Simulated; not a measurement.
# Pd6, PBE: a self-consistent calculation at fixed positions

Program: an electronic-structure code (development build), plane waves with its own PAW datasets. The cell is a known structure type with other elements put in, then strained and with its atoms displaced. It was generated, and needn't be a real material.

## Input

Lengths are in Å, energies in eV and positions fractional. Keys for the starting density, mixing and convergence are left out.

```yaml
crystal:
  lattice:
    - [-0.034347, 3.370953, 3.385702]
    - [3.441824, -0.036924, 3.388278]
    - [3.441071, 3.372776, -0.036171]
  atoms:
    - { symbol: Pd, position: [0.645561, 0.625785, 0.593763] }
    - { symbol: Pd, position: [0.128273, 0.529063, 0.718071] }
    - { symbol: Pd, position: [0.617384, 0.669464, 0.074063] }
    - { symbol: Pd, position: [0.627285, 0.118791, 0.630869] }
    - { symbol: Pd, position: [0.039203, 0.035777, 0.002531] }
    - { symbol: Pd, position: [0.313372, 0.189212, 0.225262] }
kpoints:
  mp_grid: { grid: [5, 5, 5], shift: [0.0, 0.0, 0.0] }
magnetization:
  spin_polarized: false
scf:
  occupations: { method: fermi_dirac }
  lower_state_search: "off"
hamiltonian:
  pseudopotentials: { kind: paw }
  xc: pbe
basis:
  ecutwfc: 420
```

## Result

- Free energy: -41829.8089 eV per cell, -6971.6348 eV per atom (its zero depends on the PAW datasets)
- Energy extrapolated to zero smearing: -41829.7067 eV per cell
- Valence electrons: 108
- k-points at the start of the run: 63
- Spin: not polarised

Electrons near each atom are the smooth valence density's integral over a sphere (radii in Å: Pd 1.40). The spheres may overlap, only waves up to 11 Å⁻¹ are summed, and the values aren't ionic charges.

| Atom | Electrons |
|---|---|
| Pd 1 | 17.97 |
| Pd 2 | 18.37 |
| Pd 3 | 18.33 |
| Pd 4 | 18.25 |
| Pd 5 | 17.70 |
| Pd 6 | 17.54 |

Long-wave Fourier components of the smooth valence density, as its integral over the cell times exp(-iG·r), in electrons:

| h k l | d, Å | Re | Im |
|---|---|---|---|
| 0 1 0 | 3.962 | -1.18 | -0.93 |
| 0 0 1 | 3.961 | 4.72 | 11.2 |
| 1 0 0 | 3.957 | -10.7 | 4.02 |
| 1 1 1 | 3.905 | -9.01 | -12.3 |
| 0 1 1 | 3.458 | 3.55 | -9.45 |
| 1 1 0 | 3.405 | -13.3 | -7.25 |
| 1 0 1 | 3.390 | 2.78 | -3.32 |
| 1 0 -1 | 2.438 | 18.8 | -12.6 |
| 1 -1 0 | 2.433 | 17.5 | 1.05 |
| 0 1 -1 | 2.416 | 14.0 | 11.7 |
| 1 2 1 | 2.414 | 13.5 | 1.27 |
| 1 1 2 | 2.409 | 16.8 | -13.7 |
| 2 1 1 | 2.389 | 15.9 | -6.83 |
| 1 -1 -1 | 2.088 | 24.2 | 17.5 |

This state isn't known to be the ground state.
